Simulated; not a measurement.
# Se8In4Ag4, LDA: a self-consistent calculation at fixed positions

Program: an electronic-structure code (development build), plane waves with its own PAW datasets. The cell is a known structure type with other elements put in, at an estimated volume. It was generated, and needn't be a real material.

## Input

Lengths are in Å, energies in eV and positions fractional. Keys for the starting density, mixing and convergence are left out.

```yaml
crystal:
  lattice:
    - [7.159554, 0.0, 0.0]
    - [0.0, 8.465264, 0.0]
    - [0.0, 0.0, 6.849217]
  atoms:
    - { symbol: Se, position: [0.078, 0.108, 0.965] }
    - { symbol: Se, position: [0.922, 0.892, 0.465] }
    - { symbol: Se, position: [0.422, 0.608, 0.465] }
    - { symbol: Se, position: [0.578, 0.392, 0.965] }
    - { symbol: Se, position: [0.096, 0.62, 0.019] }
    - { symbol: Se, position: [0.904, 0.38, 0.519] }
    - { symbol: Se, position: [0.404, 0.12, 0.519] }
    - { symbol: Se, position: [0.596, 0.88, 0.019] }
    - { symbol: In, position: [0.067, 0.129, 0.618] }
    - { symbol: In, position: [0.933, 0.871, 0.118] }
    - { symbol: In, position: [0.433, 0.629, 0.118] }
    - { symbol: In, position: [0.567, 0.371, 0.618] }
    - { symbol: Ag, position: [0.409, 0.128, 0.113] }
    - { symbol: Ag, position: [0.591, 0.872, 0.613] }
    - { symbol: Ag, position: [0.091, 0.628, 0.613] }
    - { symbol: Ag, position: [0.909, 0.372, 0.113] }
kpoints:
  mp_grid: { grid: [3, 2, 3], shift: [0.0, 0.0, 0.0] }
magnetization:
  spin_polarized: false
scf:
  occupations: { method: fermi_dirac }
  lower_state_search: "off"
hamiltonian:
  pseudopotentials: { kind: paw }
  xc: lda
basis:
  ecutwfc: 420
```

## Result

- Free energy: -94731.1447 eV per cell, -5920.6965 eV per atom (its zero depends on the PAW datasets)
- Energy extrapolated to zero smearing: -94731.1331 eV per cell
- Valence electrons: 256
- k-points at the start of the run: 8
- Spin: not polarised

Electrons near each atom are the smooth valence density's integral over a sphere (radii in Å: Se 1.40, In 1.40, Ag 1.40). The spheres may overlap, only waves up to 11 Å⁻¹ are summed, and the values aren't ionic charges.

| Atom | Electrons |
|---|---|
| Se 1 | 15.22 |
| Se 2 | 15.22 |
| Se 3 | 15.22 |
| Se 4 | 15.22 |
| Se 5 | 15.13 |
| Se 6 | 15.13 |
| Se 7 | 15.13 |
| Se 8 | 15.13 |
| In 9 | 11.75 |
| In 10 | 11.75 |
| In 11 | 11.75 |
| In 12 | 11.75 |
| Ag 13 | 18.05 |
| Ag 14 | 18.05 |
| Ag 15 | 18.05 |
| Ag 16 | 18.05 |

Long-wave Fourier components of the smooth valence density, as the integral over the cell of the density times exp(-iG·r), in electrons:

| h k l | d, Å | Re | Im |
|---|---|---|---|
| 1 1 0 | 5.467 | -7.16 | 0.00 |
| 1 -1 0 | 5.467 | -7.16 | 0.00 |
| 0 1 1 | 5.325 | 1.83 | -9.75 |
| 0 1 -1 | 5.325 | -1.83 | -9.75 |
| 1 1 1 | 4.273 | -0.91 | -6.78 |
| 1 1 -1 | 4.273 | 0.91 | -6.78 |
| 1 -1 1 | 4.273 | -0.91 | -6.78 |
| 1 -1 -1 | 4.273 | 0.91 | -6.78 |
| 0 2 0 | 4.233 | 10.1 | 0.00 |
| 1 2 0 | 3.643 | -95.0 | 0.00 |
| 1 -2 0 | 3.643 | 95.0 | 0.00 |
| 2 0 0 | 3.580 | 90.4 | 0.00 |
| 0 0 2 | 3.425 | 99.6 | -78.6 |
| 2 1 0 | 3.297 | 23.4 | 0.00 |

This state isn't known to be the ground state.
